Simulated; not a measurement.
# O2Li4, PBE: a self-consistent calculation at fixed positions

Program: an electronic-structure code (development build), plane waves with its own PAW datasets. The cell is strained, with displaced atoms. It was generated, and needn't be a real material.

## Input

Lengths are in Å, energies in eV and positions fractional. Keys for the starting density, mixing and convergence are left out.

```yaml
crystal:
  lattice:
    - [5.40884, 1.047814, 2.709724]
    - [-1.726647, 1.028387, 2.561253]
    - [0.048812, -2.173906, 2.64067]
  atoms:
    - { symbol: O, position: [0.998973, 0.00461, 0.989359] }
    - { symbol: O, position: [0.51604, 0.577221, 0.964679] }
    - { symbol: Li, position: [0.140904, 0.369585, 0.247404] }
    - { symbol: Li, position: [0.628515, 0.919808, 0.21193] }
    - { symbol: Li, position: [0.398558, 0.124929, 0.750216] }
    - { symbol: Li, position: [0.868597, 0.582527, 0.725932] }
kpoints:
  mp_grid: { grid: [3, 6, 6], shift: [0.0, 0.5, 0.5] }
magnetization:
  spin_polarized: false
scf:
  occupations: { method: fermi_dirac }
  lower_state_search: "off"
hamiltonian:
  pseudopotentials: { kind: paw }
  xc: pbe
basis:
  ecutwfc: 420
```

## Result

- Free energy: -1958.9486 eV per cell, -326.4914 eV per atom (its zero depends on the PAW datasets)
- Energy extrapolated to zero smearing: -1958.9486 eV per cell
- Valence electrons: 24
- k-points at the start of the run: 54
- Spin: not polarised

Electrons near each atom are the smooth valence density's integral over a sphere (radii in Å: O 0.95, Li 1.40). The spheres may overlap, only waves up to 11 Å⁻¹ are summed, and the values aren't ionic charges.

| Atom | Electrons |
|---|---|
| O 1 | 5.60 |
| O 2 | 5.65 |
| Li 3 | 3.07 |
| Li 4 | 3.43 |
| Li 5 | 3.27 |
| Li 6 | 3.15 |

Long-wave Fourier components of the smooth valence density, as its integral over the cell times exp(-iG·r), in electrons:

| h k l | d, Å | Re | Im |
|---|---|---|---|
| 1 0 0 | 5.851 | -0.39 | 0.85 |
| 1 0 1 | 3.060 | -0.85 | -0.32 |
| 0 0 1 | 2.996 | 9.37 | 1.37 |
| 0 1 0 | 2.934 | 0.57 | 1.16 |
| 2 0 0 | 2.925 | 8.97 | -0.90 |
| 1 -1 0 | 2.841 | 7.66 | 1.85 |
| 0 1 1 | 2.774 | 0.63 | 0.77 |
| 1 1 1 | 2.610 | 8.62 | -1.12 |
| 2 0 1 | 2.495 | 1.22 | 0.48 |
| 1 1 0 | 2.448 | 0.49 | -1.88 |
| 1 -1 -1 | 2.415 | 0.98 | 1.58 |
| 1 0 -1 | 2.394 | 0.05 | 1.21 |
| 2 -1 0 | 2.294 | 0.81 | -1.30 |
| 2 1 1 | 2.122 | 1.15 | 2.47 |

This state isn't known to be the ground state.
